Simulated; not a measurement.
# In2Na2F8, r2SCAN: a self-consistent calculation at fixed positions

Program: an electronic-structure code (development build), plane waves with its own PAW datasets. The cell is a known structure type with other elements put in, at an estimated volume. It was generated, and needn't be a real material.

## Input

Lengths are in Å, energies in eV and positions fractional. Keys for the starting density, mixing and convergence are left out.

```yaml
crystal:
  lattice:
    - [3.793071, 0.0, 0.0]
    - [1.896536, -7.847228, 0.0]
    - [0.0, 0.0, -5.524859]
  atoms:
    - { symbol: In, position: [0.5836, 0.8328, 0.75] }
    - { symbol: In, position: [0.4164, 0.1672, 0.25] }
    - { symbol: Na, position: [0.1917, 0.6166, 0.25] }
    - { symbol: Na, position: [0.8083, 0.3834, 0.75] }
    - { symbol: F, position: [0.6691, 0.6618, 0.9885] }
    - { symbol: F, position: [0.3309, 0.3382, 0.4885] }
    - { symbol: F, position: [0.3309, 0.3382, 0.0115] }
    - { symbol: F, position: [0.6691, 0.6618, 0.5115] }
    - { symbol: F, position: [0.082, 0.836, 0.75] }
    - { symbol: F, position: [0.918, 0.164, 0.25] }
    - { symbol: F, position: [0.5, 0.0, 0.0] }
    - { symbol: F, position: [0.5, 0.0, 0.5] }
kpoints:
  mp_grid: { grid: [5, 3, 3], shift: [0.5, 0.5, 0.0] }
magnetization:
  spin_polarized: false
scf:
  occupations: { method: gaussian, width: 0.011 }
  lower_state_search: "off"
hamiltonian:
  pseudopotentials: { kind: paw }
  xc: r2scan
basis:
  ecutwfc: 500
```

## Result

- Free energy: -20686.1149 eV per cell, -1723.8429 eV per atom (its zero depends on the PAW datasets)
- Energy extrapolated to zero smearing: -20686.1149 eV per cell
- Valence electrons: 100
- k-points at the start of the run: 16
- Spin: not polarised

Electrons near each atom are the smooth valence density's integral over a sphere (radii in Å: In 1.40, Na 1.40, F 0.96). The spheres may overlap, only waves up to 11 Å⁻¹ are summed, and the values aren't ionic charges.

| Atom | Electrons |
|---|---|
| In 1 | 13.01 |
| In 2 | 13.01 |
| Na 3 | 8.22 |
| Na 4 | 8.22 |
| F 5 | 6.83 |
| F 6 | 6.83 |
| F 7 | 6.83 |
| F 8 | 6.83 |
| F 9 | 6.91 |
| F 10 | 6.91 |
| F 11 | 6.90 |
| F 12 | 6.90 |

Long-wave Fourier components of the smooth valence density, as its integral over the cell times exp(-iG·r), in electrons:

| h k l | d, Å | Re | Im |
|---|---|---|---|
| 0 1 0 | 7.847 | 5.27 | 0.00 |
| 0 1 1 | 4.518 | -19.2 | 0.00 |
| 0 1 -1 | 4.518 | 19.2 | 0.00 |
| 0 2 0 | 3.924 | -12.1 | 0.00 |
| 1 0 0 | 3.687 | -23.4 | 0.00 |
| 1 1 0 | 3.687 | -23.4 | 0.00 |
| 0 2 1 | 3.199 | -35.9 | 0.00 |
| 0 2 -1 | 3.199 | 35.9 | 0.00 |
| 1 2 0 | 3.071 | -0.27 | 0.00 |
| 1 -1 0 | 3.071 | -0.27 | 0.00 |
| 1 0 1 | 3.067 | -16.1 | 0.00 |
| 1 0 -1 | 3.067 | 16.1 | 0.00 |
| 1 1 1 | 3.067 | 16.1 | 0.00 |
| 1 1 -1 | 3.067 | -16.1 | 0.00 |

This state isn't known to be the ground state.
